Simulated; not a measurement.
# PbRuF6, r2SCAN with spin-orbit coupling: a self-consistent calculation at fixed positions

Program: an electronic-structure code (development build), plane waves with its own PAW datasets. The cell is a known structure type with other elements put in, at an estimated volume. It was generated, and needn't be a real material.

## Input

Lengths are in Å, energies in eV and positions fractional. Keys for the starting density, mixing and convergence are left out.

```yaml
crystal:
  lattice:
    - [2.625812, 4.548038, 0.0]
    - [-2.625812, 4.548038, 0.0]
    - [0.0, -3.032022, 4.703954]
  atoms:
    - { symbol: Pb, position: [0.5, 0.5, 0.5] }
    - { symbol: Ru, position: [0.0, 0.0, 0.0], spin: 2, spin_axis: [0.22874, 0.75677, 0.61235] }
    - { symbol: F, position: [0.239, 0.619, 0.76] }
    - { symbol: F, position: [0.902, 0.239, 0.76] }
    - { symbol: F, position: [0.619, 0.902, 0.76] }
    - { symbol: F, position: [0.761, 0.381, 0.24] }
    - { symbol: F, position: [0.098, 0.761, 0.24] }
    - { symbol: F, position: [0.381, 0.098, 0.24] }
kpoints:
  mp_grid: { grid: [4, 4, 4], shift: [0.0, 0.0, 0.5] }
magnetization:
  noncollinear: true
  spin_orbit: true
scf:
  occupations: { method: fermi_dirac }
hamiltonian:
  pseudopotentials: { kind: paw_fr }
  xc: r2scan
basis:
  ecutwfc: 500
```

## Result

- Free energy: -22627.8665 eV per cell, -2828.4833 eV per atom (its zero depends on the PAW datasets)
- Energy extrapolated to zero smearing: -22627.8293 eV per cell
- Valence electrons: 72
- k-points at the start of the run: 32
- Spin: spinor wavefunctions
- Total spin moment of the cell: about (0.4, 1.4, 1.1) μB

Electrons near each atom are the smooth valence density's integral over a sphere (radii in Å: Pb 1.40, Ru 1.40, F 0.96). The spheres may overlap, only waves up to 11 Å⁻¹ are summed, and the values aren't ionic charges. The spin moments are the program's own, under a smooth weight round each atom that overlaps its neighbours', so an atom can show some of a neighbour's spin and they needn't add up to the total.

| Atom | Electrons | Spin moment (x, y, z), μB |
|---|---|---|
| Pb 1 | 12.18 | 0.02, 0.08, 0.07 |
| Ru 2 | 15.36 | 0.26, 0.80, 0.65 |
| F 3 | 6.76 | 0.03, 0.10, 0.08 |
| F 4 | 6.76 | 0.03, 0.10, 0.08 |
| F 5 | 6.76 | 0.03, 0.10, 0.09 |
| F 6 | 6.76 | 0.03, 0.10, 0.08 |
| F 7 | 6.76 | 0.03, 0.10, 0.08 |
| F 8 | 6.76 | 0.03, 0.10, 0.09 |

Long-wave Fourier components of the smooth valence density, as its integral over the cell times exp(-iG·r), in electrons:

| h k l | d, Å | Re | Im |
|---|---|---|---|
| 0 0 1 | 4.704 | 4.62 | 0.00 |
| 0 1 0 | 4.329 | 4.06 | 0.00 |
| 1 0 0 | 4.329 | 4.06 | 0.00 |
| 1 1 -1 | 4.329 | 4.06 | 0.00 |
| 1 1 0 | 3.823 | 23.5 | 0.00 |
| 0 1 -1 | 3.823 | 23.5 | 0.00 |
| 1 0 -1 | 3.823 | 23.5 | 0.00 |
| 0 1 1 | 2.788 | 13.2 | 0.00 |
| 1 0 1 | 2.788 | 13.2 | 0.00 |
| 1 1 -2 | 2.788 | 13.2 | 0.00 |
| 1 -1 0 | 2.626 | 0.11 | 0.00 |
| 1 2 -1 | 2.626 | 0.11 | 0.00 |
| 2 1 -1 | 2.626 | 0.11 | 0.00 |
| 1 1 1 | 2.398 | 0.66 | 0.00 |

This state isn't known to be the ground state.
